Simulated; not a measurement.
# Ca2Cl2F, a composed functional: a self-consistent calculation at fixed positions

Program: an electronic-structure code (development build), plane waves with its own PAW datasets. The cell is a crystal's, with a point defect. It was generated, and needn't be a real material.

## Input

Lengths are in Å, energies in eV and positions fractional. Keys for the starting density, mixing and convergence are left out.

```yaml
crystal:
  lattice:
    - [3.774335, -0.002177, 0.092341]
    - [-0.002177, 3.917251, -0.028225]
    - [0.16168, -0.049418, 7.279967]
  atoms:
    - { symbol: Ca, position: [0.21419, 0.24026, 0.19145] }
    - { symbol: Ca, position: [0.760483, 0.754222, 0.807352] }
    - { symbol: Cl, position: [0.24693, 0.272324, 0.655937] }
    - { symbol: Cl, position: [0.733272, 0.746907, 0.366227] }
    - { symbol: F, position: [0.236369, 0.720648, 0.0022] }
kpoints:
  mp_grid: { grid: [5, 5, 3], shift: [0.5, 0.5, 0.5] }
magnetization:
  spin_polarized: false
scf:
  occupations: { method: fermi_dirac }
  lower_state_search: "off"
hamiltonian:
  pseudopotentials: { kind: paw }
  xc: { exchange: b88, correlation: pbe }
basis:
  ecutwfc: 420
```

## Result

- Free energy: -6629.0726 eV per cell, -1325.8145 eV per atom (its zero depends on the PAW datasets)
- Energy extrapolated to zero smearing: -6629.0242 eV per cell
- Valence electrons: 41
- k-points at the start of the run: 38
- Spin: not polarised

Electrons near each atom are the smooth valence density's integral over a sphere (radii in Å: Ca 1.40, Cl 1.28, F 0.96). The spheres may overlap, only waves up to 11 Å⁻¹ are summed, and the values aren't ionic charges.

| Atom | Electrons |
|---|---|
| Ca 1 | 8.39 |
| Ca 2 | 8.41 |
| Cl 3 | 6.25 |
| Cl 4 | 6.24 |
| F 5 | 6.72 |

Long-wave Fourier components of the smooth valence density, as its integral over the cell times exp(-iG·r), in electrons:

| h k l | d, Å | Re | Im |
|---|---|---|---|
| 0 0 1 | 7.273 | 5.31 | 0.45 |
| 0 1 0 | 3.917 | -1.29 | 5.98 |
| 1 0 0 | 3.771 | 2.05 | -5.78 |
| 0 0 2 | 3.637 | -5.77 | 0.06 |
| 0 1 -1 | 3.469 | 4.41 | 5.81 |
| 0 1 1 | 3.429 | -5.38 | 4.52 |
| 1 0 1 | 3.414 | -3.49 | -6.70 |
| 1 0 -1 | 3.286 | 6.17 | -5.57 |
| 1 -1 0 | 2.718 | 11.0 | 1.89 |
| 1 1 0 | 2.716 | -11.0 | 0.42 |
| 0 1 -2 | 2.684 | 11.2 | 5.55 |
| 1 0 2 | 2.681 | -13.1 | -5.36 |
| 0 1 2 | 2.647 | -13.2 | 5.94 |
| 1 -1 1 | 2.583 | -4.16 | 0.70 |

This state isn't known to be the ground state.
